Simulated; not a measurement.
# VP, PBE +U: a self-consistent calculation at fixed positions

Program: an electronic-structure code (development build), plane waves with its own PAW datasets. The cell is a known structure type with other elements put in, at an estimated volume. It was generated, and needn't be a real material.

## Input

Lengths are in Å, energies in eV and positions fractional. Keys for the starting density, mixing and convergence are left out.

```yaml
crystal:
  lattice:
    - [0.0, 2.7565213, 2.7565213]
    - [2.7565213, 0.0, 2.7565213]
    - [2.7565213, 2.7565213, 0.0]
  atoms:
    - { symbol: V, position: [0.0, 0.0, 0.0], spin: 2.0 }
    - { symbol: P, position: [0.25, 0.25, 0.25] }
kpoints:
  mp_grid: { grid: [6, 6, 6], shift: [0.0, 0.0, 0.0] }
magnetization:
  spin_polarized: true
scf:
  occupations: { method: fermi_dirac }
hamiltonian:
  pseudopotentials: { kind: paw }
  xc: pbe
  hubbard:
    projectors: all-electron-ortho-atomic
    sites: [{ species: V, l: d, u_eff: 2.51 }]
basis:
  ecutwfc: 420
```

## Result

- Free energy: -3666.2126 eV per cell, -1833.1063 eV per atom (its zero depends on the PAW datasets)
- Energy extrapolated to zero smearing: -3666.2002 eV per cell
- Valence electrons: 18
- k-points at the start of the run: 16
- Spin: collinear
- Total spin moment of the cell: about 2.0 μB

Electrons near each atom are the smooth valence density's integral over a sphere (radii in Å: V 1.40, P 1.39). The spheres may overlap, only waves up to 11 Å⁻¹ are summed, and the values aren't ionic charges. The spin moments are the program's own, from other spheres that don't overlap.

| Atom | Electrons | Spin moment, μB |
|---|---|---|
| V 1 | 12.14 | 1.92 |
| P 2 | 4.79 | -0.21 |

Eigenvalues of the Hubbard occupation matrices (spin up; spin down):

- V 1 3d: 0.43 0.43 0.43 0.89 0.89; 0.06 0.06 0.17 0.17 0.17

Long-wave Fourier components of the smooth valence density, as the integral over the cell of the density times exp(-iG·r), in electrons:

| h k l | d, Å | Re | Im |
|---|---|---|---|
| 0 0 1 | 3.183 | 8.62 | -2.12 |
| 0 1 0 | 3.183 | 8.62 | -2.12 |
| 1 0 0 | 3.183 | 8.62 | -2.12 |
| 1 1 1 | 3.183 | 8.62 | 2.12 |
| 0 1 1 | 2.756 | 6.36 | 0.00 |
| 1 0 1 | 2.756 | 6.36 | 0.00 |
| 1 1 0 | 2.756 | 6.36 | 0.00 |
| 1 2 1 | 1.949 | 5.84 | 0.00 |
| 2 1 1 | 1.949 | 5.84 | 0.00 |
| 0 1 -1 | 1.949 | 5.84 | 0.00 |
| 1 0 -1 | 1.949 | 5.84 | 0.00 |
| 1 1 2 | 1.949 | 5.84 | 0.00 |
| 1 -1 0 | 1.949 | 5.84 | 0.00 |
| 0 1 2 | 1.662 | 4.48 | -0.15 |

This state isn't known to be the ground state.
